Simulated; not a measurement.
# CuO2Cr, PBE0: a self-consistent calculation at fixed positions

Program: an electronic-structure code (development build), plane waves with its own PAW datasets. The cell is strained, with displaced atoms. It was generated, and needn't be a real material.

## Input

Lengths are in Å, energies in eV and positions fractional. Keys for the starting density, mixing and convergence are left out.

```yaml
crystal:
  lattice:
    - [2.917511, 0.045984, -0.08251]
    - [-1.418932, 2.439424, -0.045002]
    - [-0.184721, -1.832543, 5.580617]
  atoms:
    - { symbol: Cu, position: [0.986745, 0.955992, 0.977276], spin: 1.0 }
    - { symbol: O, position: [0.089868, 0.231686, 0.301256] }
    - { symbol: O, position: [0.945527, 0.828542, 0.696178] }
    - { symbol: Cr, position: [0.507356, 0.074059, 0.528308], spin: 3.0 }
kpoints:
  mp_grid: { grid: [4, 5, 2], shift: [0, 0, 0] }
magnetization:
  spin_polarized: true
scf:
  occupations: { method: gaussian, width: 0.0269 }
hamiltonian:
  pseudopotentials: { kind: paw }
  xc: pbe0
basis:
  ecutwfc: 420
```

## Result

The hybrid ran on the mesh above. Its free energy and density were then corrected to a 7×8×3 mesh, by adding the change that a PBE run showed between the two meshes.

- Free energy: -11135.7113 eV per cell, -2783.9278 eV per atom (its zero depends on the PAW datasets)
- Valence electrons: 45
- k-points at the start of the run: 22
- Spin: collinear
- Total spin moment of the cell: about 3.0 μB

Electrons near each atom are the smooth valence density's integral over a sphere (radii in Å: Cu 1.40, O 0.95, Cr 1.40). The spheres may overlap, only waves up to 11 Å⁻¹ are summed, and the values aren't ionic charges. The spin moments are the program's own, from other spheres that don't overlap.

| Atom | Electrons | Spin moment, μB |
|---|---|---|
| Cu 1 | 20.08 | 0.01 |
| O 2 | 5.78 | 0.01 |
| O 3 | 6.13 | 0.03 |
| Cr 4 | 14.37 | 2.26 |

Long-wave Fourier components of the smooth valence density, as its integral over the cell times exp(-iG·r), in electrons:

| h k l | d, Å | Re | Im |
|---|---|---|---|
| 0 0 1 | 5.507 | 1.72 | 4.50 |
| 0 0 2 | 2.753 | 15.0 | 0.84 |
| 1 0 -1 | 2.485 | 22.2 | 0.13 |
| 1 0 0 | 2.478 | 12.0 | 0.72 |
| 0 1 -1 | 2.455 | 11.4 | 2.78 |
| 1 -1 0 | 2.452 | 10.8 | -5.42 |
| 1 -1 1 | 2.362 | 23.8 | 1.55 |
| 0 1 0 | 2.312 | 21.1 | -0.33 |
| 0 1 -2 | 2.178 | 13.9 | 0.20 |
| 1 -1 -1 | 2.135 | 11.1 | -0.40 |
| 1 0 -2 | 2.099 | -1.33 | -3.74 |
| 1 0 1 | 2.086 | 13.7 | 1.63 |
| 1 -1 2 | 1.969 | -1.14 | 0.12 |
| 0 1 1 | 1.910 | -0.56 | 9.30 |

This state isn't known to be the ground state. A hybrid can settle in a wrong state on a partly filled d or f shell, so these values are doubtful.
